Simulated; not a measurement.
# NOCH5, HSE06: a self-consistent calculation at fixed positions

Program: an electronic-structure code (development build), plane waves with its own PAW datasets. The system is an isolated atom, molecule or cluster in a periodic box.

## Input

Lengths are in Å, energies in eV and positions fractional. Keys for the starting density, mixing and convergence are left out.

```yaml
crystal:
  lattice:
    - [10.46468, 0.0, 0.0]
    - [0.0, 10.887407, 0.0]
    - [0.0, 0.0, 10.113465]
  atoms:
    - { symbol: "N", position: [0.561363899, 0.440910173, 0.427625282] }
    - { symbol: O, position: [0.449301543, 0.455418761, 0.5082875] }
    - { symbol: C, position: [0.450118327, 0.576901032, 0.550679235] }
    - { symbol: H, position: [0.627827055, 0.431014656, 0.493184428] }
    - { symbol: H, position: [0.540610466, 0.357722517, 0.385097535] }
    - { symbol: H, position: [0.543892723, 0.592056355, 0.60035409] }
    - { symbol: H, position: [0.372172945, 0.590918634, 0.614902465] }
    - { symbol: H, position: [0.446696586, 0.642277483, 0.47583195] }
kpoints:
  mp_grid: { grid: [1, 1, 1], shift: [0, 0, 0] }
magnetization:
  spin_polarized: false
scf:
  occupations: { method: fixed }
hamiltonian:
  pseudopotentials: { kind: paw }
  xc: hse06
basis:
  ecutwfc: 420
```

## Result

- Free energy: -1279.9761 eV per cell, -159.9970 eV per atom (its zero depends on the PAW datasets)
- Valence electrons: 20
- k-points at the start of the run: 1
- Spin: not polarised

Electrons near each atom are the smooth valence density's integral over a sphere (radii in Å: N 1.02, O 0.95, C 1.06, H 0.66). The spheres may overlap, only waves up to 11 Å⁻¹ are summed, and the values aren't ionic charges.

| Atom | Electrons |
|---|---|
| N 1 | 5.50 |
| O 2 | 5.97 |
| C 3 | 4.93 |
| H 4 | 1.08 |
| H 5 | 0.96 |
| H 6 | 0.87 |
| H 7 | 0.93 |
| H 8 | 0.96 |

Long-wave Fourier components of the smooth valence density, as its integral over the cell times exp(-iG·r), in electrons:

| h k l | d, Å | Re | Im |
|---|---|---|---|
| 0 1 0 | 10.887 | -17.3 | -0.93 |
| 1 0 0 | 10.465 | -17.8 | -1.08 |
| 0 0 1 | 10.114 | -17.9 | -0.30 |
| 1 1 0 | 7.545 | 16.9 | 1.79 |
| 1 -1 0 | 7.545 | 13.9 | 0.05 |
| 0 1 1 | 7.410 | 13.4 | 1.17 |
| 0 1 -1 | 7.410 | 17.6 | 0.65 |
| 1 0 1 | 7.272 | 17.6 | 1.47 |
| 1 0 -1 | 7.272 | 14.2 | 0.79 |
| 1 1 1 | 6.047 | -14.7 | -2.22 |
| 1 1 -1 | 6.047 | -15.4 | -1.36 |
| 1 -1 1 | 6.047 | -15.9 | -0.28 |
| 1 -1 -1 | 6.047 | -9.32 | -0.01 |
| 0 2 0 | 5.444 | 10.8 | 2.14 |

This state isn't known to be the ground state.
